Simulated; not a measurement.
# Ni2ZrIn, PBE: a self-consistent calculation at fixed positions

Program: an electronic-structure code (development build), plane waves with its own PAW datasets. The cell is a known structure type with other elements put in, then strained and with its atoms displaced. It was generated, and needn't be a real material.

## Input

Lengths are in Å, energies in eV and positions fractional. Keys for the starting density, mixing and convergence are left out.

```yaml
crystal:
  lattice:
    - [-0.053991, 3.085492, 3.048988]
    - [3.064878, -0.082387, 3.077384]
    - [3.012258, 3.061268, -0.029767]
  atoms:
    - { symbol: Ni, position: [0.204474, 0.221039, 0.312347] }
    - { symbol: Ni, position: [0.733122, 0.779584, 0.736469] }
    - { symbol: Zr, position: [0.968053, 0.986146, 0.005911] }
    - { symbol: In, position: [0.509758, 0.454671, 0.538384] }
kpoints:
  mp_grid: { grid: [5, 5, 5], shift: [0.0, 0.0, 0.0] }
magnetization:
  spin_polarized: false
scf:
  occupations: { method: cold, width: 0.0529 }
  lower_state_search: "off"
hamiltonian:
  pseudopotentials: { kind: paw }
  xc: pbe
basis:
  ecutwfc: 420
```

## Result

- Free energy: -21462.1721 eV per cell, -5365.5430 eV per atom (its zero depends on the PAW datasets)
- Energy extrapolated to zero smearing: -21462.1726 eV per cell
- Valence electrons: 61
- k-points at the start of the run: 63
- Spin: not polarised

Electrons near each atom are the smooth valence density's integral over a sphere (radii in Å: Ni 1.38, Zr 1.40, In 1.40). The spheres may overlap, only waves up to 11 Å⁻¹ are summed, and the values aren't ionic charges.

| Atom | Electrons |
|---|---|
| Ni 1 | 17.91 |
| Ni 2 | 17.93 |
| Zr 3 | 10.26 |
| In 4 | 11.90 |

Long-wave Fourier components of the smooth valence density, as the integral over the cell of the density times exp(-iG·r), in electrons:

| h k l | d, Å | Re | Im |
|---|---|---|---|
| 0 1 0 | 3.626 | 4.19 | -1.85 |
| 1 0 0 | 3.582 | 0.90 | 2.48 |
| 0 0 1 | 3.544 | -8.21 | 2.87 |
| 1 1 1 | 3.499 | -2.86 | 1.85 |
| 1 0 1 | 3.113 | -13.9 | -2.49 |
| 1 1 0 | 3.078 | -12.7 | -1.67 |
| 0 1 1 | 3.064 | -13.4 | 4.93 |
| 1 -1 0 | 2.222 | 31.1 | 3.06 |
| 0 1 -1 | 2.209 | 28.8 | 6.29 |
| 1 0 -1 | 2.172 | 28.6 | 9.05 |
| 1 2 1 | 2.171 | 30.4 | 3.44 |
| 2 1 1 | 2.168 | 30.1 | 6.37 |
| 1 1 2 | 2.147 | 30.0 | -3.03 |
| 1 -1 1 | 1.900 | -7.32 | 2.35 |

This state isn't known to be the ground state. Spin polarisation was switched off, and a magnetic state may lie much lower.
